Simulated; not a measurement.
# Se2K3NaO8, a composed functional: a self-consistent calculation at fixed positions

Program: an electronic-structure code (development build), plane waves with its own PAW datasets. The cell is strained, with displaced atoms. It was generated, and needn't be a real material.

## Input

Lengths are in Å, energies in eV and positions fractional. Keys for the starting density, mixing and convergence are left out.

```yaml
crystal:
  lattice:
    - [5.723043, -0.123657, 0.081235]
    - [-2.968611, 5.057993, -0.029495]
    - [0.103875, 0.016423, 7.38635]
  atoms:
    - { symbol: Se, position: [0.341793, 0.672988, 0.2767] }
    - { symbol: Se, position: [0.669339, 0.307407, 0.734579] }
    - { symbol: K, position: [0.309109, 0.672776, 0.817403] }
    - { symbol: K, position: [0.651567, 0.341424, 0.159208] }
    - { symbol: K, position: [0.020479, 0.007492, 0.502233] }
    - { symbol: Na, position: [0.994208, 0.995776, 0.005145] }
    - { symbol: O, position: [0.364537, 0.69389, 0.493656] }
    - { symbol: O, position: [0.665867, 0.317301, 0.528468] }
    - { symbol: O, position: [0.130616, 0.349272, 0.193433] }
    - { symbol: O, position: [0.647109, 0.837287, 0.207492] }
    - { symbol: O, position: [0.224876, 0.839743, 0.190747] }
    - { symbol: O, position: [0.339475, 0.160185, 0.800964] }
    - { symbol: O, position: [0.791338, 0.623749, 0.791687] }
    - { symbol: O, position: [0.825278, 0.208737, 0.802683] }
kpoints:
  mp_grid: { grid: [4, 4, 3], shift: [0.0, 0.0, 0.0] }
magnetization:
  spin_polarized: false
scf:
  occupations: { method: fermi_dirac }
  lower_state_search: "off"
hamiltonian:
  pseudopotentials: { kind: paw }
  xc:
    exchange: { pbe: { weight: 1.0, kappa: 1.063, mu: 0.2677 } }
    correlation: lda
basis:
  ecutwfc: 420
```

## Result

- Free energy: -21929.9968 eV per cell, -1566.4283 eV per atom (its zero depends on the PAW datasets)
- Energy extrapolated to zero smearing: -21929.9968 eV per cell
- Valence electrons: 116
- k-points at the start of the run: 26
- Spin: not polarised

Electrons near each atom are the smooth valence density's integral over a sphere (radii in Å: Se 1.40, K 1.40, Na 1.40, O 0.95). The spheres may overlap, only waves up to 11 Å⁻¹ are summed, and the values aren't ionic charges.

| Atom | Electrons |
|---|---|
| Se 1 | 18.73 |
| Se 2 | 20.09 |
| K 3 | 7.91 |
| K 4 | 7.87 |
| K 5 | 7.85 |
| Na 6 | 8.43 |
| O 7 | 5.87 |
| O 8 | 6.03 |
| O 9 | 5.73 |
| O 10 | 5.98 |
| O 11 | 5.93 |
| O 12 | 5.84 |
| O 13 | 5.86 |
| O 14 | 6.34 |

Long-wave Fourier components of the smooth valence density, as its integral over the cell times exp(-iG·r), in electrons:

| h k l | d, Å | Re | Im |
|---|---|---|---|
| 0 0 1 | 7.384 | 3.43 | 1.51 |
| 1 -1 0 | 5.056 | -13.2 | 0.77 |
| 0 1 0 | 4.993 | -4.25 | -1.52 |
| 1 0 0 | 4.872 | -9.54 | 0.14 |
| 1 -1 1 | 4.216 | 28.7 | -4.20 |
| 0 1 1 | 4.146 | 27.9 | -2.78 |
| 1 -1 -1 | 4.129 | -18.6 | 0.86 |
| 0 1 -1 | 4.126 | -19.2 | -0.64 |
| 1 0 1 | 4.118 | -14.6 | 1.83 |
| 1 0 -1 | 4.017 | 28.3 | -0.13 |
| 0 0 2 | 3.692 | -30.4 | -1.97 |
| 1 -1 2 | 3.014 | 13.3 | -1.57 |
| 1 0 2 | 2.981 | 25.9 | -0.92 |
| 0 1 2 | 2.976 | 9.04 | -0.39 |

This state isn't known to be the ground state.
